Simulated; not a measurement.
# TlNi2F6Mo, PBE: a self-consistent calculation at fixed positions

Program: an electronic-structure code (development build), plane waves with its own PAW datasets. The cell is a known structure type with other elements put in, then strained and with its atoms displaced. It was generated, and needn't be a real material.

## Input

Lengths are in Å, energies in eV and positions fractional. Keys for the starting density, mixing and convergence are left out.

```yaml
crystal:
  lattice:
    - [0.016989, 4.099893, 4.130379]
    - [4.128616, 0.00639, 4.140978]
    - [4.13334, 4.115216, 0.001666]
  atoms:
    - { symbol: Tl, position: [0.495734, 0.504721, 0.491909] }
    - { symbol: Ni, position: [0.259678, 0.237282, 0.253912] }
    - { symbol: Ni, position: [0.745066, 0.757456, 0.742846] }
    - { symbol: F, position: [0.773105, 0.21037, 0.240026] }
    - { symbol: F, position: [0.228486, 0.767476, 0.22184] }
    - { symbol: F, position: [0.201286, 0.776249, 0.808341] }
    - { symbol: F, position: [0.764139, 0.231426, 0.784392] }
    - { symbol: F, position: [0.22035, 0.239044, 0.74949] }
    - { symbol: F, position: [0.771371, 0.8067, 0.202668] }
    - { symbol: Mo, position: [0.980453, 0.001444, 0.019481] }
kpoints:
  mp_grid: { grid: [4, 4, 4], shift: [0.0, 0.5, 0.5] }
magnetization:
  spin_polarized: false
scf:
  occupations: { method: fermi_dirac }
  lower_state_search: "off"
hamiltonian:
  pseudopotentials: { kind: paw }
  xc: pbe
basis:
  ecutwfc: 420
```

## Result

- Free energy: -32919.0843 eV per cell, -3291.9084 eV per atom (its zero depends on the PAW datasets)
- Energy extrapolated to zero smearing: -32918.8273 eV per cell
- Valence electrons: 105
- k-points at the start of the run: 32
- Spin: not polarised

Electrons near each atom are the smooth valence density's integral over a sphere (radii in Å: Tl 1.40, Ni 1.38, F 0.96, Mo 1.40). The spheres may overlap, only waves up to 11 Å⁻¹ are summed, and the values aren't ionic charges.

| Atom | Electrons |
|---|---|
| Tl 1 | 11.38 |
| Ni 2 | 16.90 |
| Ni 3 | 16.90 |
| F 4 | 6.84 |
| F 5 | 6.80 |
| F 6 | 6.80 |
| F 7 | 6.78 |
| F 8 | 6.74 |
| F 9 | 6.91 |
| Mo 10 | 15.06 |

Long-wave Fourier components of the smooth valence density, as its integral over the cell times exp(-iG·r), in electrons:

| h k l | d, Å | Re | Im |
|---|---|---|---|
| 1 1 1 | 4.768 | 9.00 | -0.51 |
| 0 0 1 | 4.765 | 6.49 | -1.88 |
| 0 1 0 | 4.758 | 9.38 | -0.06 |
| 1 0 0 | 4.741 | 5.42 | 1.29 |
| 1 1 0 | 4.135 | 1.15 | 4.11 |
| 0 1 1 | 4.122 | 1.37 | -0.80 |
| 1 0 1 | 4.104 | 0.72 | 2.07 |
| 1 2 1 | 2.924 | 32.3 | 1.78 |
| 1 1 2 | 2.916 | 31.9 | 4.11 |
| 0 1 -1 | 2.916 | 31.5 | 5.17 |
| 1 0 -1 | 2.915 | 32.0 | 0.43 |
| 2 1 1 | 2.910 | 31.5 | 0.88 |
| 1 -1 0 | 2.901 | 31.1 | 1.72 |
| 1 2 0 | 2.493 | -3.66 | 2.62 |

This state isn't known to be the ground state.
